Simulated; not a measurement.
# BiY, PBE with spin-orbit coupling: a self-consistent calculation at fixed positions

Program: an electronic-structure code (development build), plane waves with its own PAW datasets. The cell is a known structure type with other elements put in, at an estimated volume. It was generated, and needn't be a real material.

## Input

Lengths are in Å, energies in eV and positions fractional. Keys for the starting density, mixing and convergence are left out.

```yaml
crystal:
  lattice:
    - [3.939688, 0.0, 0.0]
    - [0.0, 3.939688, 0.0]
    - [0.0, 0.0, 3.939688]
  atoms:
    - { symbol: Bi, position: [0.0, 0.0, 0.0] }
    - { symbol: "Y", position: [0.5, 0.5, 0.5] }
kpoints:
  mp_grid: { grid: [5, 5, 5], shift: [0.5, 0.5, 0.5] }
magnetization:
  noncollinear: true
  spin_orbit: true
scf:
  occupations: { method: fermi_dirac }
hamiltonian:
  pseudopotentials: { kind: paw_fr }
  xc: pbe
basis:
  ecutwfc: 420
```

## Result

- Free energy: -16289.0775 eV per cell, -8144.5387 eV per atom (its zero depends on the PAW datasets)
- Energy extrapolated to zero smearing: -16289.0467 eV per cell
- Valence electrons: 26
- k-points at the start of the run: 10
- Spin: spinor wavefunctions, with every site's spin moment under 0.01 μB

Electrons near each atom are the smooth valence density's integral over a sphere (radii in Å: Bi 1.40, Y 1.40). The spheres may overlap, only waves up to 11 Å⁻¹ are summed, and the values aren't ionic charges.

| Atom | Electrons |
|---|---|
| Bi 1 | 12.99 |
| Y 2 | 8.77 |

Long-wave Fourier components of the smooth valence density, as the integral over the cell of the density times exp(-iG·r), in electrons:

| h k l | d, Å | Re | Im |
|---|---|---|---|
| 0 0 1 | 3.940 | 3.42 | 0.00 |
| 0 1 0 | 3.940 | 3.42 | 0.00 |
| 1 0 0 | 3.940 | 3.42 | 0.00 |
| 0 1 1 | 2.786 | 12.0 | 0.00 |
| 0 1 -1 | 2.786 | 12.0 | 0.00 |
| 1 0 1 | 2.786 | 12.0 | 0.00 |
| 1 0 -1 | 2.786 | 12.0 | 0.00 |
| 1 1 0 | 2.786 | 12.0 | 0.00 |
| 1 -1 0 | 2.786 | 12.0 | 0.00 |
| 1 1 1 | 2.275 | 1.77 | 0.00 |
| 1 1 -1 | 2.275 | 1.77 | 0.00 |
| 1 -1 1 | 2.275 | 1.77 | 0.00 |
| 1 -1 -1 | 2.275 | 1.77 | 0.00 |
| 0 0 2 | 1.970 | 6.93 | 0.00 |

This state isn't known to be the ground state.
